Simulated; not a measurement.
# Al4Cu2Mg2, ωPBEh: a self-consistent calculation at fixed positions

Program: an electronic-structure code (development build), plane waves with its own PAW datasets. The cell is strained, with displaced atoms. It was generated, and needn't be a real material.

## Input

Lengths are in Å, energies in eV and positions fractional. Keys for the starting density, mixing and convergence are left out.

```yaml
crystal:
  lattice:
    - [4.016862, -0.008436, -0.022971]
    - [2.018172, -4.640477, -0.056635]
    - [0.040791, -0.069432, -7.161178]
  atoms:
    - { symbol: Al, position: [0.368091, 0.280951, 0.958202] }
    - { symbol: Al, position: [0.639958, 0.702044, 0.466292] }
    - { symbol: Al, position: [0.698823, 0.72041, 0.05678] }
    - { symbol: Al, position: [0.376274, 0.256985, 0.574845] }
    - { symbol: Cu, position: [0.752072, 0.471155, 0.741111] }
    - { symbol: Cu, position: [0.227826, 0.570996, 0.239826] }
    - { symbol: Mg, position: [0.062437, 0.858004, 0.742703] }
    - { symbol: Mg, position: [0.926185, 0.14727, 0.235766] }
kpoints:
  mp_grid: { grid: [3, 2, 2], shift: [0, 0, 0] }
magnetization:
  spin_polarized: false
scf:
  occupations: { method: fermi_dirac, width: 0.0516 }
hamiltonian:
  pseudopotentials: { kind: paw }
  xc: wpbeh
basis:
  ecutwfc: 420
```

## Result

The hybrid ran on the mesh above. Its free energy and density were then corrected to a 5×4×3 mesh, by adding the change that a PBE run showed between the two meshes.

- Free energy: -19252.6067 eV per cell, -2406.5758 eV per atom (its zero depends on the PAW datasets)
- Valence electrons: 70
- k-points at the start of the run: 8
- Spin: not polarised

Electrons near each atom are the smooth valence density's integral over a sphere (radii in Å: Al 1.40, Cu 1.40, Mg 1.40). The spheres may overlap, only waves up to 11 Å⁻¹ are summed, and the values aren't ionic charges.

| Atom | Electrons |
|---|---|
| Al 1 | 2.16 |
| Al 2 | 2.21 |
| Al 3 | 2.18 |
| Al 4 | 2.10 |
| Cu 5 | 18.91 |
| Cu 6 | 18.81 |
| Mg 7 | 8.99 |
| Mg 8 | 8.95 |

Long-wave Fourier components of the smooth valence density, as the integral over the cell of the density times exp(-iG·r), in electrons:

| h k l | d, Å | Re | Im |
|---|---|---|---|
| 0 0 1 | 7.160 | 0.62 | 0.39 |
| 0 1 0 | 4.636 | -22.7 | 4.03 |
| 0 1 1 | 3.926 | -0.99 | -1.39 |
| 0 1 -1 | 3.857 | 1.26 | 0.71 |
| 1 1 0 | 3.691 | 18.4 | 0.00 |
| 1 0 0 | 3.680 | 14.0 | 0.95 |
| 0 0 2 | 3.580 | -43.4 | -6.41 |
| 1 1 1 | 3.305 | 22.3 | -0.49 |
| 1 0 1 | 3.277 | -22.8 | -3.25 |
| 1 0 -1 | 3.269 | 24.0 | 0.51 |
| 1 1 -1 | 3.257 | -21.7 | 3.84 |
| 0 1 2 | 2.860 | 18.1 | -1.32 |
| 0 1 -2 | 2.807 | 17.9 | -5.46 |
| 1 1 2 | 2.593 | -18.3 | -2.05 |

This state isn't known to be the ground state.
